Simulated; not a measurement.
# YTe2, a composed functional: a self-consistent calculation at fixed positions

Program: an electronic-structure code (development build), plane waves with its own PAW datasets. The cell is a crystal's, with a point defect. It was generated, and needn't be a real material.

## Input

Lengths are in Å, energies in eV and positions fractional. Keys for the starting density, mixing and convergence are left out.

```yaml
crystal:
  lattice:
    - [-5.986264, 2.977209, 2.983388]
    - [3.017192, 0.0001, 3.031407]
    - [3.003426, 2.983931, 0.013866]
  atoms:
    - { symbol: "Y", position: [0.513156, 0.604392, 0.429535] }
    - { symbol: Te, position: [0.244319, 0.728458, 0.738998] }
    - { symbol: Te, position: [0.724267, 0.302621, 0.177089] }
kpoints:
  mp_grid: { grid: [2, 3, 3], shift: [0, 0, 0] }
magnetization:
  spin_polarized: false
scf:
  occupations: { method: fermi_dirac }
hamiltonian:
  pseudopotentials: { kind: paw }
  xc:
    exchange: hjs_pbesol
    correlation: pbesol
    exx: { coeff: 0.206, omega: 0.242 }
basis:
  ecutwfc: 420
```

## Result

The hybrid ran on the mesh above. Its free energy and density were then corrected to a 3×5×5 mesh, by adding the change that a PBEsol run showed between the two meshes.

- Free energy: -17657.0072 eV per cell, -5885.6691 eV per atom (its zero depends on the PAW datasets)
- Valence electrons: 43
- k-points at the start of the run: 10
- Spin: not polarised

Electrons near each atom are the smooth valence density's integral over a sphere (radii in Å: Y 1.40, Te 1.40). The spheres may overlap, only waves up to 11 Å⁻¹ are summed, and the values aren't ionic charges.

| Atom | Electrons |
|---|---|
| Y 1 | 8.96 |
| Te 2 | 14.09 |
| Te 3 | 14.25 |

Long-wave Fourier components of the smooth valence density, as the integral over the cell of the density times exp(-iG·r), in electrons:

| h k l | d, Å | Re | Im |
|---|---|---|---|
| 1 0 0 | 6.899 | -10.9 | 0.59 |
| 0 1 0 | 3.643 | -10.0 | 4.36 |
| 1 -1 -1 | 3.630 | -4.01 | -1.05 |
| 0 0 1 | 3.601 | -1.54 | -1.64 |
| 0 1 1 | 3.476 | -14.9 | -4.78 |
| 1 -1 0 | 3.476 | -14.7 | -0.63 |
| 1 0 -1 | 3.455 | -15.4 | 0.39 |
| 2 0 0 | 3.450 | -14.5 | -5.11 |
| 1 1 0 | 3.016 | 22.5 | -3.49 |
| 2 -1 -1 | 3.002 | 23.7 | 0.84 |
| 1 0 1 | 2.982 | 21.7 | 8.22 |
| 1 1 1 | 2.756 | -3.98 | 1.52 |
| 2 -1 0 | 2.750 | 1.81 | -0.48 |
| 2 0 -1 | 2.747 | -4.92 | 2.76 |

This state isn't known to be the ground state.
